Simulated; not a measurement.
# C4N2H4, LDA: a self-consistent calculation at fixed positions

Program: an electronic-structure code (development build), plane waves with its own PAW datasets. The system is an isolated atom, molecule or cluster in a periodic box.

## Input

Lengths are in Å, energies in eV and positions fractional. Keys for the starting density, mixing and convergence are left out.

```yaml
crystal:
  lattice:
    - [12.88609, 0.0, 0.0]
    - [0.0, 13.884657, 0.0]
    - [0.0, 0.0, 12.414053]
  atoms:
    - { symbol: C, position: [0.465843672, 0.416081037, 0.446666396] }
    - { symbol: "N", position: [0.382098681, 0.440580106, 0.501019379] }
    - { symbol: "N", position: [0.379640504, 0.52337018, 0.56052414] }
    - { symbol: C, position: [0.46327819, 0.587944203, 0.561014318] }
    - { symbol: C, position: [0.548827653, 0.560157696, 0.500726221] }
    - { symbol: C, position: [0.555249931, 0.473475833, 0.441098297] }
    - { symbol: H, position: [0.461199806, 0.352337242, 0.401747267] }
    - { symbol: H, position: [0.454662477, 0.647662758, 0.605923894] }
    - { symbol: H, position: [0.620359496, 0.608427087, 0.502355804] }
    - { symbol: H, position: [0.619615976, 0.456876997, 0.394076106] }
kpoints:
  mp_grid: { grid: [1, 1, 1], shift: [0.0, 0.0, 0.0] }
magnetization:
  spin_polarized: false
scf:
  occupations: { method: fermi_dirac, width: 0.0151 }
  lower_state_search: "off"
hamiltonian:
  pseudopotentials: { kind: paw }
  xc: lda
basis:
  ecutwfc: 420
```

## Result

- Free energy: -1779.0140 eV per cell, -177.9014 eV per atom (its zero depends on the PAW datasets)
- Energy extrapolated to zero smearing: -1779.0140 eV per cell
- Valence electrons: 30
- k-points at the start of the run: 1
- Spin: not polarised

Electrons near each atom are the smooth valence density's integral over a sphere (radii in Å: C 1.06, N 1.02, H 0.66). The spheres may overlap, only waves up to 11 Å⁻¹ are summed, and the values aren't ionic charges.

| Atom | Electrons |
|---|---|
| C 1 | 4.91 |
| N 2 | 5.43 |
| N 3 | 5.28 |
| C 4 | 4.77 |
| C 5 | 4.59 |
| C 6 | 4.67 |
| H 7 | 0.92 |
| H 8 | 0.97 |
| H 9 | 0.80 |
| H 10 | 0.92 |

Long-wave Fourier components of the smooth valence density, as its integral over the cell times exp(-iG·r), in electrons:

| h k l | d, Å | Re | Im |
|---|---|---|---|
| 0 1 0 | 13.885 | -26.5 | 0.09 |
| 1 0 0 | 12.886 | -25.2 | -5.33 |
| 0 0 1 | 12.414 | -27.4 | 0.20 |
| 1 1 0 | 9.445 | 21.0 | 4.53 |
| 1 -1 0 | 9.445 | 23.2 | 5.01 |
| 0 1 1 | 9.255 | 21.5 | -0.23 |
| 0 1 -1 | 9.255 | 27.0 | 0.11 |
| 1 0 1 | 8.940 | 25.2 | 5.08 |
| 1 0 -1 | 8.940 | 20.8 | 4.80 |
| 1 1 1 | 7.517 | -18.6 | -3.89 |
| 1 1 -1 | 7.517 | -19.5 | -4.57 |
| 1 -1 1 | 7.517 | -26.1 | -5.33 |
| 1 -1 -1 | 7.517 | -16.8 | -4.00 |
| 0 2 0 | 6.942 | 17.8 | 0.06 |

This state isn't known to be the ground state.
